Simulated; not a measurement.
# C8Na8, PBE: a self-consistent calculation at fixed positions

Program: an electronic-structure code (development build), plane waves with its own PAW datasets. The cell matches entry 1531706 of the Crystallography Open Database, at 0.971 times its volume per atom.

## Input

Lengths are in Å, energies in eV and positions fractional. Keys for the starting density, mixing and convergence are left out.

```yaml
crystal:
  lattice:
    - [0.0, 6.691454, 0.0]
    - [6.691454, 0.0, 0.0]
    - [3.345727, 3.345727, -6.288958]
  atoms:
    - { symbol: C, position: [0.43779, 0.18779, 0.75] }
    - { symbol: C, position: [0.18779, 0.31221, 0.25] }
    - { symbol: C, position: [0.31221, 0.06221, 0.75] }
    - { symbol: C, position: [0.06221, 0.43779, 0.25] }
    - { symbol: C, position: [0.56221, 0.81221, 0.25] }
    - { symbol: C, position: [0.81221, 0.68779, 0.75] }
    - { symbol: C, position: [0.68779, 0.93779, 0.25] }
    - { symbol: C, position: [0.93779, 0.56221, 0.75] }
    - { symbol: Na, position: [0.25, 0.43997, 0.5] }
    - { symbol: Na, position: [0.43997, 0.75, 1.0] }
    - { symbol: Na, position: [0.75, 0.06003, 0.5] }
    - { symbol: Na, position: [0.06003, 0.25, 0.0] }
    - { symbol: Na, position: [0.75, 0.56003, 0.5] }
    - { symbol: Na, position: [0.56003, 0.25, 0.0] }
    - { symbol: Na, position: [0.25, 0.93997, 0.5] }
    - { symbol: Na, position: [0.93997, 0.75, 0.0] }
kpoints:
  mp_grid: { grid: [3, 3, 3], shift: [0.0, 0.0, 0.0] }
magnetization:
  spin_polarized: false
scf:
  occupations: { method: fermi_dirac }
  lower_state_search: "off"
hamiltonian:
  pseudopotentials: { kind: paw }
  xc: pbe
basis:
  ecutwfc: 420
```

## Result

- Free energy: -13894.3859 eV per cell, -868.3991 eV per atom (its zero depends on the PAW datasets)
- Energy extrapolated to zero smearing: -13894.3859 eV per cell
- Valence electrons: 104
- k-points at the start of the run: 6
- Spin: not polarised

Electrons near each atom are the smooth valence density's integral over a sphere (radii in Å: C 1.06, Na 1.40). The spheres may overlap, only waves up to 11 Å⁻¹ are summed, and the values aren't ionic charges.

| Atom | Electrons |
|---|---|
| C 1 | 4.38 |
| C 2 | 4.38 |
| C 3 | 4.38 |
| C 4 | 4.38 |
| C 5 | 4.38 |
| C 6 | 4.38 |
| C 7 | 4.38 |
| C 8 | 4.38 |
| Na 9 | 8.31 |
| Na 10 | 8.31 |
| Na 11 | 8.31 |
| Na 12 | 8.31 |
| Na 13 | 8.31 |
| Na 14 | 8.31 |
| Na 15 | 8.31 |
| Na 16 | 8.31 |

Long-wave Fourier components of the smooth valence density, as its integral over the cell times exp(-iG·r), in electrons:

| h k l | d, Å | Re | Im |
|---|---|---|---|
| 1 1 0 | 3.781 | -20.3 | 0.00 |
| 1 1 2 | 3.781 | 20.3 | 0.00 |
| 1 -1 1 | 3.781 | 20.3 | 0.00 |
| 1 -1 -1 | 3.781 | -20.3 | 0.00 |
| 0 2 1 | 3.346 | -33.4 | 0.00 |
| 2 0 1 | 3.346 | 33.4 | 0.00 |
| 0 0 2 | 3.144 | 33.7 | 0.00 |
| 0 2 0 | 2.954 | -7.21 | 0.00 |
| 0 2 2 | 2.954 | -7.21 | 0.00 |
| 2 0 0 | 2.954 | -7.21 | 0.00 |
| 2 0 2 | 2.954 | -7.21 | 0.00 |
| 1 2 1 | 2.911 | -14.2 | 0.00 |
| 1 2 2 | 2.911 | 14.2 | 0.00 |
| 1 -2 0 | 2.911 | -14.2 | 0.00 |

This state isn't known to be the ground state.
